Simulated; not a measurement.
# Br6Tl2, PBE0: a self-consistent calculation at fixed positions

Program: an electronic-structure code (development build), plane waves with its own PAW datasets. The cell is a known structure type with other elements put in, then strained and with its atoms displaced. It was generated, and needn't be a real material.

## Input

Lengths are in Å, energies in eV and positions fractional. Keys for the starting density, mixing and convergence are left out.

```yaml
crystal:
  lattice:
    - [3.348462, 5.938904, 0.143605]
    - [3.638709, -6.106848, -0.042206]
    - [2.241717, -0.151073, -6.152531]
  atoms:
    - { symbol: Br, position: [0.245068, 0.215124, 0.785547] }
    - { symbol: Br, position: [0.793963, 0.76252, 0.205029] }
    - { symbol: Br, position: [0.956815, 0.558221, 0.743224] }
    - { symbol: Br, position: [0.387695, 0.044459, 0.242802] }
    - { symbol: Br, position: [0.045862, 0.404057, 0.256299] }
    - { symbol: Br, position: [0.618781, 0.956078, 0.738187] }
    - { symbol: Tl, position: [0.205736, 0.837412, 0.986191] }
    - { symbol: Tl, position: [0.833584, 0.178404, 0.99102] }
kpoints:
  mp_grid: { grid: [2, 2, 2], shift: [0, 0, 0] }
magnetization:
  spin_polarized: false
scf:
  occupations: { method: fermi_dirac, width: 0.0661 }
hamiltonian:
  pseudopotentials: { kind: paw }
  xc: pbe0
basis:
  ecutwfc: 420
```

## Result

The hybrid ran on the mesh above. Its free energy and density were then corrected to a 3×3×3 mesh, by adding the change that a PBE run showed between the two meshes.

- Free energy: -39601.9508 eV per cell, -4950.2438 eV per atom (its zero depends on the PAW datasets)
- Valence electrons: 68
- k-points at the start of the run: 8
- Spin: not polarised

Electrons near each atom are the smooth valence density's integral over a sphere (radii in Å: Br 1.40, Tl 1.40). The spheres may overlap, only waves up to 11 Å⁻¹ are summed, and the values aren't ionic charges.

| Atom | Electrons |
|---|---|
| Br 1 | 6.12 |
| Br 2 | 6.07 |
| Br 3 | 6.12 |
| Br 4 | 6.12 |
| Br 5 | 6.07 |
| Br 6 | 6.10 |
| Tl 7 | 11.26 |
| Tl 8 | 11.23 |

Long-wave Fourier components of the smooth valence density, as its integral over the cell times exp(-iG·r), in electrons:

| h k l | d, Å | Re | Im |
|---|---|---|---|
| 0 0 1 | 6.182 | 23.8 | 1.55 |
| 1 -1 0 | 6.015 | -16.1 | -0.08 |
| 0 1 0 | 5.871 | 12.6 | -1.58 |
| 1 0 0 | 5.701 | 12.1 | -1.13 |
| 0 1 1 | 5.113 | 12.2 | 0.54 |
| 1 0 1 | 4.896 | 8.17 | -1.59 |
| 1 -1 -1 | 4.381 | -7.43 | 1.33 |
| 1 -1 1 | 4.244 | -9.85 | -1.46 |
| 0 1 -1 | 3.724 | 6.79 | -0.93 |
| 1 0 -1 | 3.723 | 6.12 | -0.54 |
| 1 -2 0 | 3.481 | -14.3 | -0.45 |
| 1 1 1 | 3.411 | 11.5 | -1.81 |
| 2 -1 0 | 3.375 | -17.9 | 3.07 |
| 1 -2 -1 | 3.332 | 4.30 | -2.65 |

This state isn't known to be the ground state.
